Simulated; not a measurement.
# Se4Cs4Tl4, a composed functional: a self-consistent calculation at fixed positions

Program: an electronic-structure code (development build), plane waves with its own PAW datasets. The cell is a known structure type with other elements put in, at an estimated volume. It was generated, and needn't be a real material.

## Input

Lengths are in Å, energies in eV and positions fractional. Keys for the starting density, mixing and convergence are left out.

```yaml
crystal:
  lattice:
    - [8.264779, 0.0, 0.0]
    - [0.0, 5.127068, 0.0]
    - [0.0, 0.0, 9.60738]
  atoms:
    - { symbol: Se, position: [0.3179, 0.25, 0.1048] }
    - { symbol: Se, position: [0.1821, 0.75, 0.6048] }
    - { symbol: Se, position: [0.8179, 0.25, 0.3952] }
    - { symbol: Se, position: [0.6821, 0.75, 0.8952] }
    - { symbol: Cs, position: [0.6706, 0.25, 0.0822] }
    - { symbol: Cs, position: [0.8294, 0.75, 0.5822] }
    - { symbol: Cs, position: [0.1706, 0.25, 0.4178] }
    - { symbol: Cs, position: [0.3294, 0.75, 0.9178] }
    - { symbol: Tl, position: [0.5005, 0.25, 0.6772] }
    - { symbol: Tl, position: [0.9995, 0.75, 0.1772] }
    - { symbol: Tl, position: [0.0005, 0.25, 0.8228] }
    - { symbol: Tl, position: [0.4995, 0.75, 0.3228] }
kpoints:
  mp_grid: { grid: [2, 4, 2], shift: [0.5, 0.0, 0.5] }
magnetization:
  spin_polarized: false
scf:
  occupations: { method: gaussian, width: 0.0304 }
  lower_state_search: "off"
hamiltonian:
  pseudopotentials: { kind: paw }
  xc: { exchange: r2scan, correlation: pbe }
basis:
  ecutwfc: 500
```

## Result

- Free energy: -90483.8272 eV per cell, -7540.3189 eV per atom (its zero depends on the PAW datasets)
- Energy extrapolated to zero smearing: -90483.8272 eV per cell
- Valence electrons: 152
- k-points at the start of the run: 3
- Spin: not polarised

Electrons near each atom are the smooth valence density's integral over a sphere (radii in Å: Se 1.40, Cs 1.40, Tl 1.40). The spheres may overlap, only waves up to 11 Å⁻¹ are summed, and the values aren't ionic charges.

| Atom | Electrons |
|---|---|
| Se 1 | 15.07 |
| Se 2 | 15.07 |
| Se 3 | 15.07 |
| Se 4 | 15.07 |
| Cs 5 | 6.81 |
| Cs 6 | 6.81 |
| Cs 7 | 6.81 |
| Cs 8 | 6.81 |
| Tl 9 | 11.12 |
| Tl 10 | 11.12 |
| Tl 11 | 11.12 |
| Tl 12 | 11.12 |

Long-wave Fourier components of the smooth valence density, as its integral over the cell times exp(-iG·r), in electrons:

| h k l | d, Å | Re | Im |
|---|---|---|---|
| 1 0 1 | 6.265 | -11.3 | 0.00 |
| 1 0 -1 | 6.265 | -11.3 | 0.00 |
| 0 0 2 | 4.804 | 1.52 | 0.00 |
| 0 1 1 | 4.523 | -9.78 | 0.00 |
| 0 1 -1 | 4.523 | 9.78 | 0.00 |
| 1 0 2 | 4.153 | -31.4 | 0.00 |
| 1 0 -2 | 4.153 | 31.4 | 0.00 |
| 2 0 0 | 4.132 | -9.18 | 0.00 |
| 1 1 1 | 3.968 | -22.8 | 0.00 |
| 1 1 -1 | 3.968 | -22.8 | 0.00 |
| 1 -1 1 | 3.968 | 22.8 | 0.00 |
| 1 -1 -1 | 3.968 | 22.8 | 0.00 |
| 2 0 1 | 3.796 | 16.1 | 0.00 |
| 2 0 -1 | 3.796 | -16.1 | 0.00 |

This state isn't known to be the ground state.
